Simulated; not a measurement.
# Mn2S4H2, r2SCAN: a self-consistent calculation at fixed positions

Program: an electronic-structure code (development build), plane waves with its own PAW datasets. The cell is a known structure type with other elements put in, at an estimated volume. It was generated, and needn't be a real material.

## Input

Lengths are in Å, energies in eV and positions fractional. Keys for the starting density, mixing and convergence are left out.

```yaml
crystal:
  lattice:
    - [-4.72031334, 0.0, 0.0]
    - [0.0, 0.0, 3.73234106]
    - [0.0, 7.56226014, 1.86617053]
  atoms:
    - { symbol: Mn, position: [0.75, 0.19, 0.62] }
    - { symbol: Mn, position: [0.25, 0.81, 0.38] }
    - { symbol: S, position: [0.75, 0.81, 0.38] }
    - { symbol: S, position: [0.25, 0.19, 0.62] }
    - { symbol: S, position: [0.75, 0.577, 0.846] }
    - { symbol: S, position: [0.25, 0.423, 0.154] }
    - { symbol: H, position: [0.0, 0.0, 0.0] }
    - { symbol: H, position: [0.5, 0.0, 0.0] }
kpoints:
  mp_grid: { grid: [4, 5, 3], shift: [0.0, 0.5, 0.5] }
magnetization:
  spin_polarized: true
scf:
  occupations: { method: methfessel_paxton, width: 0.0169 }
hamiltonian:
  pseudopotentials: { kind: paw }
  xc: r2scan
basis:
  ecutwfc: 500
```

## Result

- Free energy: -11461.7479 eV per cell, -1432.7185 eV per atom (its zero depends on the PAW datasets)
- Energy extrapolated to zero smearing: -11461.7480 eV per cell
- Valence electrons: 56
- k-points at the start of the run: 31 (the crystal's symmetry wasn't imposed)
- Spin: collinear
- Total spin moment of the cell: about 8.0 μB

Electrons near each atom are the smooth valence density's integral over a sphere (radii in Å: Mn 1.40, S 1.32, H 0.66). The spheres may overlap, only waves up to 11 Å⁻¹ are summed, and the values aren't ionic charges. The spin moments are the program's own, from other spheres that don't overlap.

| Atom | Electrons | Spin moment, μB |
|---|---|---|
| Mn 1 | 14.15 | 3.78 |
| Mn 2 | 14.15 | 3.78 |
| S 3 | 5.38 | -0.07 |
| S 4 | 5.38 | -0.07 |
| S 5 | 5.06 | -0.40 |
| S 6 | 5.06 | -0.40 |
| H 7 | 0.41 | 0.45 |
| H 8 | 0.41 | 0.45 |

Long-wave Fourier components of the smooth valence density, as its integral over the cell times exp(-iG·r), in electrons:

| h k l | d, Å | Re | Im |
|---|---|---|---|
| 0 0 1 | 7.562 | -20.2 | 0.00 |
| 1 0 1 | 4.004 | -17.1 | 0.00 |
| 1 0 -1 | 4.004 | 17.1 | 0.00 |
| 0 0 2 | 3.781 | 0.69 | 0.00 |
| 0 1 0 | 3.624 | 6.09 | 0.00 |
| 0 1 1 | 3.624 | 6.09 | 0.00 |
| 0 1 2 | 3.000 | -22.8 | 0.00 |
| 0 1 -1 | 3.000 | -22.8 | 0.00 |
| 1 0 2 | 2.951 | 10.6 | 0.00 |
| 1 0 -2 | 2.951 | -10.6 | 0.00 |
| 1 1 0 | 2.874 | 11.9 | 0.00 |
| 1 1 1 | 2.874 | -11.9 | 0.00 |
| 1 -1 0 | 2.874 | -11.9 | 0.00 |
| 1 -1 -1 | 2.874 | 11.9 | 0.00 |

This state isn't known to be the ground state.
